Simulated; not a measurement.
# Cu2La2Se2O2, PBE +U: a self-consistent calculation at fixed positions

Program: an electronic-structure code (development build), plane waves with its own PAW datasets. The cell is strained, with displaced atoms. It was generated, and needn't be a real material.

## Input

Lengths are in Å, energies in eV and positions fractional. Keys for the starting density, mixing and convergence are left out.

```yaml
crystal:
  lattice:
    - [3.915448, 0.032413, 0.058027]
    - [0.032413, 4.059426, 0.021599]
    - [0.125518, 0.046721, 9.18479]
  atoms:
    - { symbol: Cu, position: [0.269456, 0.694288, 0.504672] }
    - { symbol: Cu, position: [0.776195, 0.229392, 0.496741] }
    - { symbol: La, position: [0.27593, 0.175732, 0.135958] }
    - { symbol: La, position: [0.728922, 0.774117, 0.855645] }
    - { symbol: Se, position: [0.29643, 0.279788, 0.649665] }
    - { symbol: Se, position: [0.750023, 0.719584, 0.312937] }
    - { symbol: O, position: [0.209411, 0.783282, 0.971753] }
    - { symbol: O, position: [0.748352, 0.316162, 0.9991] }
kpoints:
  mp_grid: { grid: [5, 5, 2], shift: [0.5, 0.5, 0.0] }
magnetization:
  spin_polarized: true
scf:
  occupations: { method: cold, width: 0.0443 }
hamiltonian:
  pseudopotentials: { kind: paw }
  xc: pbe
  hubbard:
    projectors: all-electron-ortho-atomic
    sites: [{ species: Cu, l: d, u_eff: 4.02 }]
basis:
  ecutwfc: 420
```

## Result

- Free energy: -37832.6854 eV per cell, -4729.0857 eV per atom (its zero depends on the PAW datasets)
- Energy extrapolated to zero smearing: -37832.6854 eV per cell
- Valence electrons: 104
- k-points at the start of the run: 26
- Spin: collinear, with every site's spin moment under 0.01 μB

Electrons near each atom are the smooth valence density's integral over a sphere (radii in Å: Cu 1.40, La 1.40, Se 1.40, O 0.95). The spheres may overlap, only waves up to 11 Å⁻¹ are summed, and the values aren't ionic charges.

| Atom | Electrons |
|---|---|
| Cu 1 | 18.72 |
| Cu 2 | 18.58 |
| La 3 | 8.31 |
| La 4 | 8.40 |
| Se 5 | 15.36 |
| Se 6 | 15.13 |
| O 7 | 5.77 |
| O 8 | 5.70 |

Long-wave Fourier components of the smooth valence density, as its integral over the cell times exp(-iG·r), in electrons:

| h k l | d, Å | Re | Im |
|---|---|---|---|
| 0 0 1 | 9.182 | -27.7 | -0.20 |
| 0 0 2 | 4.591 | 28.0 | -1.70 |
| 0 1 0 | 4.059 | -5.69 | 0.06 |
| 1 0 0 | 3.914 | -3.42 | 0.67 |
| 0 1 1 | 3.726 | 18.2 | 2.74 |
| 0 1 -1 | 3.699 | -4.63 | 4.58 |
| 1 0 1 | 3.638 | 15.8 | -0.32 |
| 1 0 -1 | 3.564 | -12.5 | 4.91 |
| 0 0 3 | 3.061 | -7.37 | 9.96 |
| 0 1 2 | 3.056 | -28.3 | -5.69 |
| 0 1 -2 | 3.026 | 23.2 | -5.51 |
| 1 0 2 | 3.021 | -22.8 | -0.85 |
| 1 0 -2 | 2.938 | 27.7 | -8.13 |
| 1 1 0 | 2.840 | 9.71 | 3.03 |

This state isn't known to be the ground state.
